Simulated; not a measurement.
# F6Rb2MnCa, r2SCAN: a self-consistent calculation at fixed positions

Program: an electronic-structure code (development build), plane waves with its own PAW datasets. The cell is a crystal's, with a point defect. It was generated, and needn't be a real material.

## Input

Lengths are in Å, energies in eV and positions fractional. Keys for the starting density, mixing and convergence are left out.

```yaml
crystal:
  lattice:
    - [0.094733, 6.241325, -0.038818]
    - [5.968891, 0.094733, -0.048212]
    - [3.067105, 3.196446, -4.486727]
  atoms:
    - { symbol: F, position: [0.223518, 0.251901, 0.543019] }
    - { symbol: F, position: [0.787621, 0.782902, 0.414758] }
    - { symbol: F, position: [0.967268, 0.943083, 0.040376] }
    - { symbol: Rb, position: [0.743578, 0.212277, 0.558856] }
    - { symbol: Rb, position: [0.253296, 0.774457, 0.46129] }
    - { symbol: F, position: [0.253234, 0.191428, 0.017899] }
    - { symbol: F, position: [0.229314, 0.771301, 0.000458] }
    - { symbol: Mn, position: [0.807939, 0.769197, 0.984288] }
    - { symbol: F, position: [0.808459, 0.254282, 0.969261] }
    - { symbol: Ca, position: [0.420943, 0.468597, 0.08456] }
kpoints:
  mp_grid: { grid: [4, 4, 4], shift: [0.0, 0.5, 0.0] }
magnetization:
  spin_polarized: false
scf:
  occupations: { method: fermi_dirac }
  lower_state_search: "off"
hamiltonian:
  pseudopotentials: { kind: paw }
  xc: r2scan
basis:
  ecutwfc: 500
```

## Result

- Free energy: -17136.6732 eV per cell, -1713.6673 eV per atom (its zero depends on the PAW datasets)
- Energy extrapolated to zero smearing: -17136.5476 eV per cell
- Valence electrons: 85
- k-points at the start of the run: 32
- Spin: not polarised

Electrons near each atom are the smooth valence density's integral over a sphere (radii in Å: F 0.96, Rb 1.40, Mn 1.40, Ca 1.40). The spheres may overlap, only waves up to 11 Å⁻¹ are summed, and the values aren't ionic charges.

| Atom | Electrons |
|---|---|
| F 1 | 6.72 |
| F 2 | 6.65 |
| F 3 | 6.70 |
| Rb 4 | 7.48 |
| Rb 5 | 7.49 |
| F 6 | 6.70 |
| F 7 | 6.73 |
| Mn 8 | 14.59 |
| F 9 | 6.65 |
| Ca 10 | 8.74 |

Long-wave Fourier components of the smooth valence density, as its integral over the cell times exp(-iG·r), in electrons:

| h k l | d, Å | Re | Im |
|---|---|---|---|
| 1 0 1 | 5.135 | 2.13 | 6.18 |
| 1 0 0 | 5.077 | 9.26 | 2.35 |
| 0 1 1 | 4.990 | 8.46 | 9.57 |
| 0 1 0 | 4.918 | 6.84 | 6.95 |
| 0 0 1 | 4.442 | 20.5 | -4.30 |
| 1 1 1 | 4.380 | 8.87 | 4.78 |
| 1 -1 0 | 4.247 | 19.3 | -2.31 |
| 1 1 2 | 3.151 | 4.63 | -1.30 |
| 2 0 1 | 3.119 | 5.79 | 12.3 |
| 1 1 0 | 3.088 | 2.97 | 9.34 |
| 1 -1 -1 | 3.074 | 13.1 | 2.00 |
| 1 -1 1 | 3.065 | 12.1 | -11.2 |
| 0 2 1 | 2.983 | 3.46 | -0.10 |
| 1 0 2 | 2.688 | -0.47 | 4.08 |

This state isn't known to be the ground state.
